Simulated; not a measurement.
# Tb4Ge8Li4, PBE: a self-consistent calculation at fixed positions

Program: an electronic-structure code (development build), plane waves with its own PAW datasets. The cell is a known structure type with other elements put in, then strained and with its atoms displaced. It was generated, and needn't be a real material.

## Input

Lengths are in Å, energies in eV and positions fractional. Keys for the starting density, mixing and convergence are left out.

```yaml
crystal:
  lattice:
    - [8.061494, 0.036314, 0.010399]
    - [0.017759, 3.941839, 0.017815]
    - [0.013785, 0.048291, 10.701705]
  atoms:
    - { symbol: Tb, position: [0.135128, 0.274893, 0.360377] }
    - { symbol: Tb, position: [0.36444, 0.760494, 0.875704] }
    - { symbol: Tb, position: [0.636225, 0.236579, 0.141528] }
    - { symbol: Tb, position: [0.876758, 0.790917, 0.63458] }
    - { symbol: Ge, position: [0.140274, 0.264479, 0.66948] }
    - { symbol: Ge, position: [0.342323, 0.687291, 0.174705] }
    - { symbol: Ge, position: [0.646545, 0.221325, 0.81057] }
    - { symbol: Ge, position: [0.869834, 0.768865, 0.322331] }
    - { symbol: Ge, position: [0.250096, 0.263333, 0.055867] }
    - { symbol: Ge, position: [0.254743, 0.76382, 0.568307] }
    - { symbol: Ge, position: [0.754275, 0.236026, 0.441528] }
    - { symbol: Ge, position: [0.768661, 0.744619, 0.939997] }
    - { symbol: Li, position: [0.467432, 0.29216, 0.629273] }
    - { symbol: Li, position: [0.00682, 0.764989, 0.095978] }
    - { symbol: Li, position: [0.989346, 0.260966, 0.899433] }
    - { symbol: Li, position: [0.49894, 0.737805, 0.392467] }
kpoints:
  mp_grid: { grid: [3, 5, 2], shift: [0.0, 0.5, 0.0] }
magnetization:
  spin_polarized: false
scf:
  occupations: { method: fermi_dirac }
  lower_state_search: "off"
hamiltonian:
  pseudopotentials: { kind: paw }
  xc: pbe
basis:
  ecutwfc: 420
```

## Result

- Free energy: -74942.4706 eV per cell, -4683.9044 eV per atom (its zero depends on the PAW datasets)
- Energy extrapolated to zero smearing: -74940.7672 eV per cell
- Valence electrons: 200
- k-points at the start of the run: 16
- Spin: not polarised

Electrons near each atom are the smooth valence density's integral over a sphere (radii in Å: Tb 1.40, Ge 1.40, Li 1.40). The spheres may overlap, only waves up to 11 Å⁻¹ are summed, and the values aren't ionic charges.

| Atom | Electrons |
|---|---|
| Tb 1 | 16.86 |
| Tb 2 | 16.84 |
| Tb 3 | 16.82 |
| Tb 4 | 16.86 |
| Ge 5 | 13.11 |
| Ge 6 | 13.13 |
| Ge 7 | 12.94 |
| Ge 8 | 13.02 |
| Ge 9 | 13.15 |
| Ge 10 | 13.08 |
| Ge 11 | 12.98 |
| Ge 12 | 12.95 |
| Li 13 | 2.83 |
| Li 14 | 2.76 |
| Li 15 | 2.76 |
| Li 16 | 2.62 |

Long-wave Fourier components of the smooth valence density, as its integral over the cell times exp(-iG·r), in electrons:

| h k l | d, Å | Re | Im |
|---|---|---|---|
| 0 0 1 | 10.701 | 0.20 | -0.03 |
| 1 0 0 | 8.061 | 4.83 | -2.51 |
| 1 0 1 | 6.447 | -34.7 | -1.58 |
| 1 0 -1 | 6.431 | -33.4 | -0.81 |
| 0 0 2 | 5.351 | -0.52 | -2.60 |
| 1 0 2 | 4.463 | -17.1 | -1.85 |
| 1 0 -2 | 4.453 | 19.1 | -3.13 |
| 2 0 0 | 4.031 | -51.3 | 4.72 |
| 0 1 0 | 3.942 | 1.42 | -0.86 |
| 2 0 1 | 3.775 | -7.56 | 3.62 |
| 2 0 -1 | 3.769 | 1.68 | 1.33 |
| 0 1 1 | 3.709 | -15.6 | 9.19 |
| 0 1 -1 | 3.688 | 9.05 | -5.12 |
| 0 0 3 | 3.567 | 5.66 | 3.87 |

This state isn't known to be the ground state.
